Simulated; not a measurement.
# Pd2B2Lu, r2SCAN: a self-consistent calculation at fixed positions

Program: an electronic-structure code (development build), plane waves with its own PAW datasets. The cell is a known structure type with other elements put in, at an estimated volume. It was generated, and needn't be a real material.

## Input

Lengths are in Å, energies in eV and positions fractional. Keys for the starting density, mixing and convergence are left out.

```yaml
crystal:
  lattice:
    - [0.0, 3.76019281, 0.0]
    - [3.76019281, 0.0, 0.0]
    - [1.8800964, 1.8800964, -4.52896773]
  atoms:
    - { symbol: Pd, position: [0.75, 0.25, 0.5] }
    - { symbol: Pd, position: [0.25, 0.75, 0.5] }
    - { symbol: B, position: [0.375, 0.375, 0.25] }
    - { symbol: B, position: [0.625, 0.625, 0.75] }
    - { symbol: Lu, position: [0.0, 0.0, 0.0] }
kpoints:
  mp_grid: { grid: [5, 5, 4], shift: [0.0, 0.0, 0.0] }
magnetization:
  spin_polarized: false
scf:
  occupations: { method: fermi_dirac, width: 0.0237 }
  lower_state_search: "off"
hamiltonian:
  pseudopotentials: { kind: paw }
  xc: r2scan
basis:
  ecutwfc: 500
```

## Result

- Free energy: -29029.9898 eV per cell, -5805.9980 eV per atom (its zero depends on the PAW datasets)
- Energy extrapolated to zero smearing: -29029.9861 eV per cell
- Valence electrons: 67
- k-points at the start of the run: 33
- Spin: not polarised

Electrons near each atom are the smooth valence density's integral over a sphere (radii in Å: Pd 1.40, B 1.15, Lu 1.40). The spheres may overlap, only waves up to 11 Å⁻¹ are summed, and the values aren't ionic charges.

| Atom | Electrons |
|---|---|
| Pd 1 | 17.90 |
| Pd 2 | 17.90 |
| B 3 | 2.84 |
| B 4 | 2.84 |
| Lu 5 | 22.94 |

Long-wave Fourier components of the smooth valence density, as its integral over the cell times exp(-iG·r), in electrons:

| h k l | d, Å | Re | Im |
|---|---|---|---|
| 0 0 1 | 4.529 | -8.65 | 0.00 |
| 0 1 0 | 3.473 | 16.2 | 0.00 |
| 0 1 1 | 3.473 | 16.2 | 0.00 |
| 1 0 0 | 3.473 | 16.2 | 0.00 |
| 1 0 1 | 3.473 | 16.2 | 0.00 |
| 1 1 1 | 2.659 | -2.90 | 0.00 |
| 1 -1 0 | 2.659 | -2.90 | 0.00 |
| 0 1 2 | 2.354 | 15.7 | 0.00 |
| 0 1 -1 | 2.354 | 15.7 | 0.00 |
| 1 0 2 | 2.354 | 15.7 | 0.00 |
| 1 0 -1 | 2.354 | 15.7 | 0.00 |
| 1 1 0 | 2.293 | 32.0 | 0.00 |
| 1 1 2 | 2.293 | 32.0 | 0.00 |
| 1 -1 1 | 2.293 | 32.0 | 0.00 |

This state isn't known to be the ground state.
